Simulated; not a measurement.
# Rh3Ce, a composed functional: a self-consistent calculation at fixed positions

Program: an electronic-structure code (development build), plane waves with its own PAW datasets. The cell matches entry 1524497 of the Crystallography Open Database, at 1.028 times its volume per atom.

## Input

Lengths are in Å, energies in eV and positions fractional. Keys for the starting density, mixing and convergence are left out.

```yaml
crystal:
  lattice:
    - [4.0595286, 0.0, 0.0]
    - [0.0, 4.0595286, 0.0]
    - [0.0, 0.0, 4.0595286]
  atoms:
    - { symbol: Rh, position: [0.0, 0.5, 0.5] }
    - { symbol: Rh, position: [0.5, 0.0, 0.5] }
    - { symbol: Rh, position: [0.5, 0.5, 0.0] }
    - { symbol: Ce, position: [0.0, 0.0, 0.0] }
kpoints:
  mp_grid: { grid: [5, 5, 5], shift: [0.5, 0.5, 0.5] }
magnetization:
  spin_polarized: false
scf:
  occupations: { method: fermi_dirac }
  lower_state_search: "off"
hamiltonian:
  pseudopotentials: { kind: paw }
  xc: { exchange: slater, correlation: pbe }
basis:
  ecutwfc: 420
```

## Result

- Free energy: -25019.4611 eV per cell, -6254.8653 eV per atom (its zero depends on the PAW datasets)
- Energy extrapolated to zero smearing: -25019.3949 eV per cell
- Valence electrons: 63
- k-points at the start of the run: 10
- Spin: not polarised

Electrons near each atom are the smooth valence density's integral over a sphere (radii in Å: Rh 1.40, Ce 1.40). The spheres may overlap, only waves up to 11 Å⁻¹ are summed, and the values aren't ionic charges.

| Atom | Electrons |
|---|---|
| Rh 1 | 16.25 |
| Rh 2 | 16.25 |
| Rh 3 | 16.25 |
| Ce 4 | 9.64 |

Long-wave Fourier components of the smooth valence density, as its integral over the cell times exp(-iG·r), in electrons:

| h k l | d, Å | Re | Im |
|---|---|---|---|
| 0 0 1 | 4.059 | -6.12 | 0.00 |
| 0 1 0 | 4.059 | -6.12 | 0.00 |
| 1 0 0 | 4.059 | -6.12 | 0.00 |
| 0 1 1 | 2.870 | -6.07 | 0.00 |
| 0 1 -1 | 2.870 | -6.07 | 0.00 |
| 1 0 1 | 2.870 | -6.07 | 0.00 |
| 1 0 -1 | 2.870 | -6.07 | 0.00 |
| 1 1 0 | 2.870 | -6.07 | 0.00 |
| 1 -1 0 | 2.870 | -6.07 | 0.00 |
| 1 1 1 | 2.344 | 27.2 | 0.00 |
| 1 1 -1 | 2.344 | 27.2 | 0.00 |
| 1 -1 1 | 2.344 | 27.2 | 0.00 |
| 1 -1 -1 | 2.344 | 27.2 | 0.00 |
| 0 0 2 | 2.030 | 21.8 | 0.00 |

This state isn't known to be the ground state.
